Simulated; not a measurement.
# N6La3V2, a composed functional: a self-consistent calculation at fixed positions

Program: an electronic-structure code (development build), plane waves with its own PAW datasets. The cell is strained, with displaced atoms. It was generated, and needn't be a real material.

## Input

Lengths are in Å, energies in eV and positions fractional. Keys for the starting density, mixing and convergence are left out.

```yaml
crystal:
  lattice:
    - [-0.08127, 4.039946, -0.01342]
    - [3.939413, -0.08127, -0.041313]
    - [2.036005, 2.014073, -10.466541]
  atoms:
    - { symbol: "N", position: [0.916763, 0.417519, 0.153694] }
    - { symbol: "N", position: [0.381836, 0.927756, 0.173673] }
    - { symbol: "N", position: [0.07504, 0.574635, 0.824958] }
    - { symbol: "N", position: [0.543993, 0.101515, 0.824085] }
    - { symbol: La, position: [0.979559, 0.997174, 0.001377] }
    - { symbol: V, position: [0.382677, 0.379851, 0.211968] }
    - { symbol: V, position: [0.591144, 0.618018, 0.787566] }
    - { symbol: "N", position: [0.274563, 0.31702, 0.391364] }
    - { symbol: "N", position: [0.685037, 0.721832, 0.596762] }
    - { symbol: La, position: [0.856216, 0.820956, 0.348801] }
    - { symbol: La, position: [0.189351, 0.176907, 0.64723] }
kpoints:
  mp_grid: { grid: [5, 5, 2], shift: [0.0, 0.0, 0.5] }
magnetization:
  spin_polarized: false
scf:
  occupations: { method: fermi_dirac }
  lower_state_search: "off"
hamiltonian:
  pseudopotentials: { kind: paw }
  xc: { exchange: { pbe: 0.61, rpbe: 0.39 }, correlation: lda }
basis:
  ecutwfc: 420
```

## Result

- Free energy: -27192.3832 eV per cell, -2472.0348 eV per atom (its zero depends on the PAW datasets)
- Energy extrapolated to zero smearing: -27192.3221 eV per cell
- Valence electrons: 89
- k-points at the start of the run: 25
- Spin: not polarised

Electrons near each atom are the smooth valence density's integral over a sphere (radii in Å: N 1.02, La 1.40, V 1.40). The spheres may overlap, only waves up to 11 Å⁻¹ are summed, and the values aren't ionic charges.

| Atom | Electrons |
|---|---|
| N 1 | 4.85 |
| N 2 | 4.91 |
| N 3 | 4.86 |
| N 4 | 4.88 |
| La 5 | 8.25 |
| V 6 | 12.96 |
| V 7 | 12.81 |
| N 8 | 4.82 |
| N 9 | 4.75 |
| La 10 | 8.25 |
| La 11 | 8.23 |

Long-wave Fourier components of the smooth valence density, as its integral over the cell times exp(-iG·r), in electrons:

| h k l | d, Å | Re | Im |
|---|---|---|---|
| 0 0 1 | 10.437 | 5.66 | -0.14 |
| 0 0 2 | 5.219 | -23.5 | -0.80 |
| 1 0 1 | 3.969 | -6.95 | -2.66 |
| 1 0 0 | 3.958 | -5.59 | -3.15 |
| 0 1 1 | 3.883 | -7.69 | -1.01 |
| 0 1 0 | 3.853 | -5.87 | -0.49 |
| 1 0 2 | 3.503 | 10.5 | 4.01 |
| 1 0 -1 | 3.481 | 9.36 | 3.49 |
| 0 0 3 | 3.479 | -9.86 | -1.21 |
| 0 1 2 | 3.457 | 7.21 | -0.51 |
| 0 1 -1 | 3.396 | 9.33 | -0.71 |
| 1 0 3 | 2.913 | 19.3 | -0.21 |
| 0 1 3 | 2.894 | 17.8 | 2.22 |
| 1 0 -2 | 2.892 | 18.2 | 2.58 |

This state isn't known to be the ground state.
